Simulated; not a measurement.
# Bi2Pd4O8Li2, PBE: a self-consistent calculation at fixed positions

Program: an electronic-structure code (development build), plane waves with its own PAW datasets. The cell is strained, with displaced atoms. It was generated, and needn't be a real material.

## Input

Lengths are in Å, energies in eV and positions fractional. Keys for the starting density, mixing and convergence are left out.

```yaml
crystal:
  lattice:
    - [6.941358, -0.048186, 0.144666]
    - [-0.048186, 7.023221, -0.041252]
    - [0.091178, -0.026, 4.455074]
  atoms:
    - { symbol: Bi, position: [0.254212, 0.249783, 0.471473] }
    - { symbol: Bi, position: [0.748825, 0.739193, 0.526209] }
    - { symbol: Pd, position: [0.992968, 0.998725, 0.027641] }
    - { symbol: Pd, position: [0.519373, 0.996575, 0.002677] }
    - { symbol: Pd, position: [0.506722, 0.486591, 0.005976] }
    - { symbol: Pd, position: [0.008227, 0.478579, 0.002592] }
    - { symbol: O, position: [0.245571, 0.960274, 0.229294] }
    - { symbol: O, position: [0.528381, 0.262733, 0.24683] }
    - { symbol: O, position: [0.250547, 0.518847, 0.239359] }
    - { symbol: O, position: [0.955282, 0.253723, 0.217436] }
    - { symbol: O, position: [0.758172, 0.042325, 0.791112] }
    - { symbol: O, position: [0.022433, 0.750307, 0.769951] }
    - { symbol: O, position: [0.748735, 0.476319, 0.764968] }
    - { symbol: O, position: [0.49916, 0.753144, 0.70379] }
    - { symbol: Li, position: [0.746022, 0.254603, 0.47624] }
    - { symbol: Li, position: [0.245511, 0.743292, 0.495931] }
kpoints:
  mp_grid: { grid: [3, 3, 4], shift: [0.0, 0.5, 0.5] }
magnetization:
  spin_polarized: false
scf:
  occupations: { method: fermi_dirac }
  lower_state_search: "off"
hamiltonian:
  pseudopotentials: { kind: paw }
  xc: pbe
basis:
  ecutwfc: 420
```

## Result

- Free energy: -57627.6147 eV per cell, -3601.7259 eV per atom (its zero depends on the PAW datasets)
- Energy extrapolated to zero smearing: -57627.6031 eV per cell
- Valence electrons: 156
- k-points at the start of the run: 18
- Spin: not polarised

Electrons near each atom are the smooth valence density's integral over a sphere (radii in Å: Bi 1.40, Pd 1.40, O 0.95, Li 1.40). The spheres may overlap, only waves up to 11 Å⁻¹ are summed, and the values aren't ionic charges.

| Atom | Electrons |
|---|---|
| Bi 1 | 12.84 |
| Bi 2 | 13.16 |
| Pd 3 | 17.58 |
| Pd 4 | 17.47 |
| Pd 5 | 17.61 |
| Pd 6 | 17.57 |
| O 7 | 5.62 |
| O 8 | 5.71 |
| O 9 | 5.68 |
| O 10 | 5.72 |
| O 11 | 5.67 |
| O 12 | 5.62 |
| O 13 | 5.69 |
| O 14 | 5.74 |
| Li 15 | 3.92 |
| Li 16 | 3.65 |

Long-wave Fourier components of the smooth valence density, as its integral over the cell times exp(-iG·r), in electrons:

| h k l | d, Å | Re | Im |
|---|---|---|---|
| 0 1 0 | 7.022 | -1.54 | -3.30 |
| 1 0 0 | 6.936 | -0.05 | 4.32 |
| 1 -1 0 | 4.968 | 11.4 | 2.29 |
| 1 1 0 | 4.902 | -9.51 | 1.16 |
| 0 0 1 | 4.452 | 35.2 | -4.34 |
| 1 0 1 | 3.819 | -16.3 | 1.71 |
| 0 1 -1 | 3.779 | 20.9 | -3.28 |
| 0 1 1 | 3.741 | -17.3 | -6.13 |
| 1 0 -1 | 3.679 | 22.3 | 4.31 |
| 0 2 0 | 3.511 | 27.0 | 6.45 |
| 2 0 0 | 3.468 | 27.3 | -4.41 |
| 1 -1 1 | 3.379 | -13.8 | 2.16 |
| 1 1 1 | 3.331 | 14.6 | -0.67 |
| 1 1 -1 | 3.261 | 12.9 | 7.00 |

This state isn't known to be the ground state.
